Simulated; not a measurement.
# I2Cd4As6, r2SCAN: a self-consistent calculation at fixed positions

Program: an electronic-structure code (development build), plane waves with its own PAW datasets. The cell is a slab in vacuum. It was generated, and needn't be a real material.

## Input

Lengths are in Å, energies in eV and positions fractional. Keys for the starting density, mixing and convergence are left out.

```yaml
crystal:
  lattice:
    - [7.908785, 0.0, 0.0]
    - [0.773275, -6.304874, 0.0]
    - [0.0, 0.0, 21.68248967]
  atoms:
    - { symbol: I, position: [0.063411, 0.728869, 0.60746604] }
    - { symbol: I, position: [0.486991, 0.623671, 0.3920214] }
    - { symbol: Cd, position: [0.044331, 0.790106, 0.47129527] }
    - { symbol: Cd, position: [0.510448, 0.133521, 0.41033646] }
    - { symbol: Cd, position: [0.00723, 0.225199, 0.6079786] }
    - { symbol: Cd, position: [0.469586, 0.574298, 0.52532812] }
    - { symbol: As, position: [0.698337, 0.034336, 0.47575625] }
    - { symbol: As, position: [0.196421, 0.146174, 0.44522116] }
    - { symbol: As, position: [0.966431, 0.415916, 0.44008843] }
    - { symbol: As, position: [0.546068, 0.9157, 0.55758007] }
    - { symbol: As, position: [0.285938, 0.243969, 0.54909215] }
    - { symbol: As, position: [0.787482, 0.383359, 0.53196426] }
kpoints:
  mp_grid: { grid: [3, 3, 1], shift: [0.5, 0.5, 0.0] }
magnetization:
  spin_polarized: false
scf:
  occupations: { method: fermi_dirac }
  lower_state_search: "off"
hamiltonian:
  pseudopotentials: { kind: paw }
  xc: r2scan
efield:
  axis: 3
  dipole_correction: true
basis:
  ecutwfc: 500
```

## Result

- Free energy: -77314.7117 eV per cell, -6442.8926 eV per atom (its zero depends on the PAW datasets)
- Energy extrapolated to zero smearing: -77314.7069 eV per cell
- Valence electrons: 204
- k-points at the start of the run: 5
- Spin: not polarised

Electrons near each atom are the smooth valence density's integral over a sphere (radii in Å: I 1.40, Cd 1.40, As 1.40). The spheres may overlap, only waves up to 11 Å⁻¹ are summed, and the values aren't ionic charges.

| Atom | Electrons |
|---|---|
| I 1 | 15.09 |
| I 2 | 15.11 |
| Cd 3 | 18.67 |
| Cd 4 | 19.05 |
| Cd 5 | 18.70 |
| Cd 6 | 18.84 |
| As 7 | 14.55 |
| As 8 | 14.19 |
| As 9 | 14.10 |
| As 10 | 14.11 |
| As 11 | 14.03 |
| As 12 | 14.06 |

Long-wave Fourier components of the smooth valence density, as its integral over the cell times exp(-iG·r), in electrons:

| h k l | d, Å | Re | Im |
|---|---|---|---|
| 0 0 1 | 21.683 | -183 | 1.39 |
| 0 0 2 | 10.841 | 127 | -0.84 |
| 1 0 0 | 7.850 | -1.02 | -8.62 |
| 1 0 1 | 7.381 | 4.64 | 29.1 |
| 1 0 -1 | 7.381 | -0.21 | -16.6 |
| 0 0 3 | 7.228 | -59.7 | -2.08 |
| 1 0 2 | 6.358 | -8.17 | -30.6 |
| 1 0 -2 | 6.358 | -1.67 | 29.9 |
| 0 1 0 | 6.305 | 2.40 | -16.2 |
| 0 1 1 | 6.054 | -2.49 | 14.1 |
| 0 1 -1 | 6.054 | -2.52 | 15.3 |
| 0 1 2 | 5.450 | 3.17 | -7.01 |
| 0 1 -2 | 5.450 | 1.55 | -13.2 |
| 0 0 4 | 5.421 | 3.40 | 5.84 |

This state isn't known to be the ground state.
